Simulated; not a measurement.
# Cu4Zn2Si2S8, r2SCAN: a self-consistent calculation at fixed positions

Program: an electronic-structure code (development build), plane waves with its own PAW datasets. The cell is strained, with displaced atoms. It was generated, and needn't be a real material.

## Input

Lengths are in Å, energies in eV and positions fractional. Keys for the starting density, mixing and convergence are left out.

```yaml
crystal:
  lattice:
    - [7.445251, -0.031961, -0.084241]
    - [-0.027503, 6.535554, 0.046736]
    - [-0.069539, 0.044832, 6.074472]
  atoms:
    - { symbol: Cu, position: [0.254619, 0.182281, 0.340834] }
    - { symbol: Cu, position: [0.256841, 0.807193, 0.837664] }
    - { symbol: Cu, position: [0.745946, 0.176575, 0.334064] }
    - { symbol: Cu, position: [0.734946, 0.825622, 0.840601] }
    - { symbol: Zn, position: [0.003264, 0.351122, 0.849863] }
    - { symbol: Zn, position: [0.496076, 0.630659, 0.330579] }
    - { symbol: Si, position: [0.997802, 0.681672, 0.333396] }
    - { symbol: Si, position: [0.510781, 0.325419, 0.841805] }
    - { symbol: S, position: [0.9994, 0.34621, 0.477753] }
    - { symbol: S, position: [0.500126, 0.629469, 0.967817] }
    - { symbol: S, position: [0.000943, 0.689565, 0.98103] }
    - { symbol: S, position: [0.500536, 0.318709, 0.49938] }
    - { symbol: S, position: [0.263933, 0.196169, 0.974479] }
    - { symbol: S, position: [0.237362, 0.828989, 0.465729] }
    - { symbol: S, position: [0.724905, 0.201631, 0.948395] }
    - { symbol: S, position: [0.764217, 0.82323, 0.451067] }
kpoints:
  mp_grid: { grid: [3, 3, 3], shift: [0.5, 0.5, 0.5] }
magnetization:
  spin_polarized: false
scf:
  occupations: { method: cold, width: 0.0389 }
  lower_state_search: "off"
hamiltonian:
  pseudopotentials: { kind: paw }
  xc: r2scan
basis:
  ecutwfc: 500
```

## Result

- Free energy: -41710.2818 eV per cell, -2606.8926 eV per atom (its zero depends on the PAW datasets)
- Energy extrapolated to zero smearing: -41710.2818 eV per cell
- Valence electrons: 156
- k-points at the start of the run: 14
- Spin: not polarised

Electrons near each atom are the smooth valence density's integral over a sphere (radii in Å: Cu 1.40, Zn 1.40, Si 1.40, S 1.32). The spheres may overlap, only waves up to 11 Å⁻¹ are summed, and the values aren't ionic charges.

| Atom | Electrons |
|---|---|
| Cu 1 | 18.77 |
| Cu 2 | 18.69 |
| Cu 3 | 18.64 |
| Cu 4 | 18.57 |
| Zn 5 | 11.47 |
| Zn 6 | 11.43 |
| Si 7 | 3.85 |
| Si 8 | 4.52 |
| S 9 | 5.47 |
| S 10 | 5.66 |
| S 11 | 5.59 |
| S 12 | 5.69 |
| S 13 | 5.53 |
| S 14 | 5.51 |
| S 15 | 5.75 |
| S 16 | 5.52 |

Long-wave Fourier components of the smooth valence density, as the integral over the cell of the density times exp(-iG·r), in electrons:

| h k l | d, Å | Re | Im |
|---|---|---|---|
| 1 0 0 | 7.444 | -3.86 | -0.38 |
| 0 1 0 | 6.535 | 10.7 | -1.43 |
| 0 0 1 | 6.073 | 1.46 | -0.27 |
| 1 -1 0 | 4.931 | -0.33 | 12.0 |
| 1 1 0 | 4.891 | 1.05 | -7.57 |
| 1 0 -1 | 4.759 | 5.88 | -9.87 |
| 1 0 1 | 4.654 | 6.20 | 11.3 |
| 0 1 1 | 4.481 | -35.1 | 20.5 |
| 0 1 -1 | 4.417 | 31.2 | 21.4 |
| 1 -1 -1 | 3.877 | -2.56 | 13.0 |
| 1 1 -1 | 3.817 | -5.73 | 6.59 |
| 1 1 1 | 3.801 | -2.83 | -8.30 |
| 1 -1 1 | 3.780 | -8.26 | -7.51 |
| 2 0 0 | 3.722 | -41.2 | -2.11 |

This state isn't known to be the ground state.
